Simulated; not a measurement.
# Fe4Al2Er4, r2SCAN: a self-consistent calculation at fixed positions

Program: an electronic-structure code (development build), plane waves with its own PAW datasets. The cell is a known structure type with other elements put in, at an estimated volume. It was generated, and needn't be a real material.

## Input

Lengths are in Å, energies in eV and positions fractional. Keys for the starting density, mixing and convergence are left out.

```yaml
crystal:
  lattice:
    - [0.0, 5.6848662, 0.0]
    - [4.93725473, -2.8424331, 0.0]
    - [1.65705814, 0.0, -7.44990662]
  atoms:
    - { symbol: Fe, position: [0.25821, 0.2537, 0.99652] }
    - { symbol: Fe, position: [0.00451, 0.7463, 0.50348] }
    - { symbol: Fe, position: [0.74179, 0.7463, 0.00348] }
    - { symbol: Fe, position: [0.99549, 0.2537, 0.49652] }
    - { symbol: Al, position: [0.11899, 0.0, 0.75] }
    - { symbol: Al, position: [0.88101, 0.0, 0.25] }
    - { symbol: Er, position: [0.48, 0.6998, 0.64933] }
    - { symbol: Er, position: [0.7802, 0.3002, 0.85067] }
    - { symbol: Er, position: [0.52, 0.3002, 0.35067] }
    - { symbol: Er, position: [0.2198, 0.6998, 0.14933] }
kpoints:
  mp_grid: { grid: [4, 4, 3], shift: [0.0, 0.5, 0.0] }
magnetization:
  spin_polarized: false
scf:
  occupations: { method: fermi_dirac }
  lower_state_search: standard
hamiltonian:
  pseudopotentials: { kind: paw }
  xc: r2scan
basis:
  ecutwfc: 500
```

## Result

- Free energy: -67407.5007 eV per cell, -6740.7501 eV per atom (its zero depends on the PAW datasets)
- Energy extrapolated to zero smearing: -67406.5886 eV per cell
- Valence electrons: 158
- k-points at the start of the run: 16
- Spin: not polarised

Electrons near each atom are the smooth valence density's integral over a sphere (radii in Å: Fe 1.40, Al 1.40, Er 1.40). The spheres may overlap, only waves up to 11 Å⁻¹ are summed, and the values aren't ionic charges.

| Atom | Electrons |
|---|---|
| Fe 1 | 15.56 |
| Fe 2 | 15.56 |
| Fe 3 | 15.56 |
| Fe 4 | 15.56 |
| Al 5 | 2.23 |
| Al 6 | 2.23 |
| Er 7 | 19.94 |
| Er 8 | 19.94 |
| Er 9 | 19.94 |
| Er 10 | 19.94 |

Long-wave Fourier components of the smooth valence density, as its integral over the cell times exp(-iG·r), in electrons:

| h k l | d, Å | Re | Im |
|---|---|---|---|
| 1 0 0 | 4.897 | -0.27 | 0.00 |
| 1 -1 0 | 4.897 | -0.27 | 0.00 |
| 0 1 0 | 4.819 | -20.6 | 0.00 |
| 1 0 1 | 4.316 | -25.7 | 0.00 |
| 1 -1 -1 | 4.316 | 25.7 | 0.00 |
| 1 0 -1 | 3.899 | 16.9 | 0.00 |
| 1 -1 1 | 3.899 | -16.9 | 0.00 |
| 0 0 2 | 3.725 | 29.3 | 0.00 |
| 0 1 2 | 3.316 | 61.3 | 0.00 |
| 1 0 2 | 3.136 | -1.98 | 0.00 |
| 1 -1 -2 | 3.136 | -1.98 | 0.00 |
| 2 -1 0 | 2.842 | -7.08 | 0.00 |
| 1 0 -2 | 2.819 | 55.5 | 0.00 |
| 1 -1 2 | 2.819 | 55.5 | 0.00 |

This state isn't known to be the ground state.
